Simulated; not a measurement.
# BrCsCl2, a composed functional: a self-consistent calculation at fixed positions

Program: an electronic-structure code (development build), plane waves with its own PAW datasets. The cell is a known structure type with other elements put in, then strained and with its atoms displaced. It was generated, and needn't be a real material.

## Input

Lengths are in Å, energies in eV and positions fractional. Keys for the starting density, mixing and convergence are left out.

```yaml
crystal:
  lattice:
    - [5.322348, -0.057613, -0.041043]
    - [1.707382, 4.818946, 0.128422]
    - [1.710714, 1.321638, 4.872577]
  atoms:
    - { symbol: Br, position: [0.530026, 0.500457, 0.488933] }
    - { symbol: Cs, position: [0.005016, 0.966687, 0.007253] }
    - { symbol: Cl, position: [0.325841, 0.269019, 0.272497] }
    - { symbol: Cl, position: [0.724569, 0.719704, 0.692269] }
kpoints:
  mp_grid: { grid: [4, 4, 4], shift: [0.0, 0.0, 0.0] }
magnetization:
  spin_polarized: false
scf:
  occupations: { method: gaussian, width: 0.0175 }
  lower_state_search: "off"
hamiltonian:
  pseudopotentials: { kind: paw }
  xc:
    exchange: { pbe: { weight: 1.0, kappa: 0.927, mu: 0.2776 } }
    correlation: pbesol
basis:
  ecutwfc: 420
```

## Result

- Free energy: -10757.8982 eV per cell, -2689.4745 eV per atom (its zero depends on the PAW datasets)
- Energy extrapolated to zero smearing: -10757.8982 eV per cell
- Valence electrons: 30
- k-points at the start of the run: 36
- Spin: not polarised

Electrons near each atom are the smooth valence density's integral over a sphere (radii in Å: Br 1.40, Cs 1.40, Cl 1.28). The spheres may overlap, only waves up to 11 Å⁻¹ are summed, and the values aren't ionic charges.

| Atom | Electrons |
|---|---|
| Br 1 | 5.93 |
| Cs 2 | 6.70 |
| Cl 3 | 6.15 |
| Cl 4 | 6.17 |

Long-wave Fourier components of the smooth valence density, as its integral over the cell times exp(-iG·r), in electrons:

| h k l | d, Å | Re | Im |
|---|---|---|---|
| 1 0 0 | 4.914 | -2.52 | 1.25 |
| 0 0 1 | 4.844 | -1.93 | -0.93 |
| 0 1 0 | 4.628 | -1.06 | 1.04 |
| 0 1 1 | 3.978 | 0.04 | -0.23 |
| 1 1 1 | 3.914 | 6.68 | 1.05 |
| 1 0 1 | 3.905 | 0.64 | -0.44 |
| 1 1 0 | 3.857 | 0.12 | 1.06 |
| 1 0 -1 | 3.124 | 13.1 | -2.64 |
| 1 -1 0 | 3.029 | 12.4 | -2.57 |
| 0 1 -1 | 2.944 | 12.0 | 0.03 |
| 1 -1 -1 | 2.636 | -0.25 | 0.24 |
| 1 1 2 | 2.594 | 7.48 | 0.39 |
| 2 1 1 | 2.580 | 6.93 | -0.93 |
| 1 1 -1 | 2.545 | -0.92 | 1.16 |

This state isn't known to be the ground state.
